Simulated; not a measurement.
# Br2ScSn, a composed functional: a self-consistent calculation at fixed positions

Program: an electronic-structure code (development build), plane waves with its own PAW datasets. The cell is a known structure type with other elements put in, then strained and with its atoms displaced. It was generated, and needn't be a real material.

## Input

Lengths are in Å, energies in eV and positions fractional. Keys for the starting density, mixing and convergence are left out.

```yaml
crystal:
  lattice:
    - [0.009516, 3.674657, 3.653221]
    - [3.758059, -0.064166, 3.726904]
    - [3.695521, 3.685801, -0.001628]
  atoms:
    - { symbol: Br, position: [0.291442, 0.292303, 0.232546] }
    - { symbol: Br, position: [0.761569, 0.732724, 0.717383] }
    - { symbol: Sc, position: [0.485943, 0.448094, 0.584436] }
    - { symbol: Sn, position: [0.946715, 0.022568, 0.011714] }
kpoints:
  mp_grid: { grid: [4, 4, 4], shift: [0.5, 0.0, 0.5] }
magnetization:
  spin_polarized: false
scf:
  occupations: { method: gaussian, width: 0.0404 }
  lower_state_search: "off"
hamiltonian:
  pseudopotentials: { kind: paw }
  xc: { exchange: { b88: 0.73, rpbe: 0.27 }, correlation: lda }
basis:
  ecutwfc: 420
```

## Result

- Free energy: -13928.0461 eV per cell, -3482.0115 eV per atom (its zero depends on the PAW datasets)
- Energy extrapolated to zero smearing: -13928.0430 eV per cell
- Valence electrons: 39
- k-points at the start of the run: 32
- Spin: not polarised

Electrons near each atom are the smooth valence density's integral over a sphere (radii in Å: Br 1.40, Sc 1.40, Sn 1.40). The spheres may overlap, only waves up to 11 Å⁻¹ are summed, and the values aren't ionic charges.

| Atom | Electrons |
|---|---|
| Br 1 | 6.18 |
| Br 2 | 6.15 |
| Sc 3 | 9.38 |
| Sn 4 | 12.18 |

Long-wave Fourier components of the smooth valence density, as its integral over the cell times exp(-iG·r), in electrons:

| h k l | d, Å | Re | Im |
|---|---|---|---|
| 0 1 0 | 4.359 | 1.07 | -4.00 |
| 0 0 1 | 4.263 | 3.10 | 3.28 |
| 1 1 1 | 4.260 | 5.28 | 1.92 |
| 1 0 0 | 4.245 | 1.07 | 2.89 |
| 0 1 1 | 3.721 | 8.95 | -4.16 |
| 1 0 1 | 3.712 | 7.99 | -0.69 |
| 1 1 0 | 3.690 | 8.76 | 6.64 |
| 1 -1 0 | 2.646 | 16.5 | 1.58 |
| 1 2 1 | 2.646 | 16.6 | 0.43 |
| 0 1 -1 | 2.643 | 15.2 | 2.81 |
| 1 1 2 | 2.610 | 15.5 | -2.82 |
| 1 0 -1 | 2.595 | 15.2 | 4.72 |
| 2 1 1 | 2.591 | 15.6 | 1.93 |
| 0 2 1 | 2.267 | 2.01 | -2.73 |

This state isn't known to be the ground state.
